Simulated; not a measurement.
# Tl2CdSnF4, a composed functional: a self-consistent calculation at fixed positions

Program: an electronic-structure code (development build), plane waves with its own PAW datasets. The cell is a known structure type with other elements put in, at an estimated volume. It was generated, and needn't be a real material.

## Input

Lengths are in Å, energies in eV and positions fractional. Keys for the starting density, mixing and convergence are left out.

```yaml
crystal:
  lattice:
    - [-3.658955, 3.658955, 3.134367]
    - [3.658955, -3.658955, 3.134367]
    - [3.658955, 3.658955, -3.134367]
  atoms:
    - { symbol: Tl, position: [0.5, 0.0, 0.5] }
    - { symbol: Tl, position: [0.0, 0.5, 0.5] }
    - { symbol: Cd, position: [0.5, 0.5, 0.0] }
    - { symbol: Sn, position: [0.0, 0.0, 0.0] }
    - { symbol: F, position: [0.42166, 0.42166, 0.36418] }
    - { symbol: F, position: [0.57834, 0.94252, 0.0] }
    - { symbol: F, position: [0.05748, 0.05748, 0.63582] }
    - { symbol: F, position: [0.94252, 0.57834, 0.0] }
kpoints:
  mp_grid: { grid: [2, 2, 2], shift: [0, 0, 0] }
magnetization:
  spin_polarized: false
scf:
  occupations: { method: methfessel_paxton, width: 0.1306 }
hamiltonian:
  pseudopotentials: { kind: paw }
  xc:
    exchange: hjs_pbesol
    correlation: pbesol
    exx: { coeff: 0.227, omega: 0.283 }
basis:
  ecutwfc: 420
```

## Result

The hybrid ran on the mesh above. Its free energy and density were then corrected to a 4×4×4 mesh, by adding the change that a PBEsol run showed between the two meshes.

- Free energy: -40051.3133 eV per cell, -5006.4142 eV per atom (its zero depends on the PAW datasets)
- Valence electrons: 88
- k-points at the start of the run: 4
- Spin: not polarised

Electrons near each atom are the smooth valence density's integral over a sphere (radii in Å: Tl 1.40, Cd 1.40, Sn 1.40, F 0.96). The spheres may overlap, only waves up to 11 Å⁻¹ are summed, and the values aren't ionic charges.

| Atom | Electrons |
|---|---|
| Tl 1 | 11.13 |
| Tl 2 | 11.13 |
| Cd 3 | 18.55 |
| Sn 4 | 11.90 |
| F 5 | 6.65 |
| F 6 | 6.65 |
| F 7 | 6.65 |
| F 8 | 6.65 |

Long-wave Fourier components of the smooth valence density, as its integral over the cell times exp(-iG·r), in electrons:

| h k l | d, Å | Re | Im |
|---|---|---|---|
| 0 0 1 | 5.175 | 12.4 | 0.00 |
| 1 -1 0 | 5.175 | 12.4 | 0.00 |
| 0 1 0 | 4.761 | -5.35 | 0.00 |
| 0 1 -1 | 4.761 | -5.35 | 0.00 |
| 1 0 0 | 4.761 | -5.35 | 0.00 |
| 1 0 -1 | 4.761 | -5.35 | 0.00 |
| 1 -1 1 | 3.659 | 25.1 | 0.00 |
| 1 -1 -1 | 3.659 | 25.1 | 0.00 |
| 1 1 -1 | 3.134 | 14.0 | 0.00 |
| 0 1 1 | 2.901 | -5.65 | 14.8 |
| 0 1 -2 | 2.901 | -5.65 | 14.8 |
| 1 0 1 | 2.901 | -5.65 | 14.8 |
| 1 0 -2 | 2.901 | -5.65 | 14.8 |
| 1 -2 0 | 2.901 | -5.65 | 14.8 |

This state isn't known to be the ground state.
